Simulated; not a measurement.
# La2Fe2AsO2, PBE: a self-consistent calculation at fixed positions

Program: an electronic-structure code (development build), plane waves with its own PAW datasets. The cell is a crystal's, with a point defect. It was generated, and needn't be a real material.

## Input

Lengths are in Å, energies in eV and positions fractional. Keys for the starting density, mixing and convergence are left out.

```yaml
crystal:
  lattice:
    - [3.969409, 0.00586, -0.004816]
    - [0.00586, 3.985339, 0.00463]
    - [-0.010431, 0.01003, 8.612274]
  atoms:
    - { symbol: La, position: [0.257813, 0.247953, 0.139348] }
    - { symbol: La, position: [0.760404, 0.735827, 0.860719] }
    - { symbol: Fe, position: [0.741285, 0.253329, 0.498191] }
    - { symbol: Fe, position: [0.241968, 0.758654, 0.50525] }
    - { symbol: As, position: [0.255335, 0.262488, 0.644709] }
    - { symbol: O, position: [0.76261, 0.252898, 0.000203] }
    - { symbol: O, position: [0.260943, 0.7546, 0.001212] }
kpoints:
  mp_grid: { grid: [5, 5, 2], shift: [0.0, 0.0, 0.0] }
magnetization:
  spin_polarized: false
scf:
  occupations: { method: fermi_dirac }
  lower_state_search: "off"
hamiltonian:
  pseudopotentials: { kind: paw }
  xc: pbe
basis:
  ecutwfc: 420
```

## Result

- Free energy: -27457.1588 eV per cell, -3922.4513 eV per atom (its zero depends on the PAW datasets)
- Energy extrapolated to zero smearing: -27456.9961 eV per cell
- Valence electrons: 81
- k-points at the start of the run: 26
- Spin: not polarised

Electrons near each atom are the smooth valence density's integral over a sphere (radii in Å: La 1.40, Fe 1.40, As 1.40, O 0.95). The spheres may overlap, only waves up to 11 Å⁻¹ are summed, and the values aren't ionic charges.

| Atom | Electrons |
|---|---|
| La 1 | 8.35 |
| La 2 | 8.37 |
| Fe 3 | 15.50 |
| Fe 4 | 15.53 |
| As 5 | 14.45 |
| O 6 | 5.76 |
| O 7 | 5.76 |

Long-wave Fourier components of the smooth valence density, as its integral over the cell times exp(-iG·r), in electrons:

| h k l | d, Å | Re | Im |
|---|---|---|---|
| 0 0 1 | 8.612 | -15.5 | 11.5 |
| 0 0 2 | 4.306 | 32.3 | -12.4 |
| 0 1 0 | 3.985 | -0.89 | -11.7 |
| 1 0 0 | 3.969 | -0.31 | -11.7 |
| 0 1 1 | 3.620 | 0.08 | 5.73 |
| 0 1 -1 | 3.614 | -0.26 | 7.91 |
| 1 0 -1 | 3.608 | -0.85 | 6.62 |
| 1 0 1 | 3.602 | 1.67 | 7.02 |
| 0 1 2 | 2.928 | -15.5 | 2.71 |
| 1 0 -2 | 2.922 | 18.3 | 1.74 |
| 0 1 -2 | 2.921 | 16.8 | 2.07 |
| 1 0 2 | 2.915 | -18.2 | 3.16 |
| 0 0 3 | 2.871 | -10.7 | 4.56 |
| 1 1 0 | 2.817 | 13.8 | 0.62 |

This state isn't known to be the ground state.
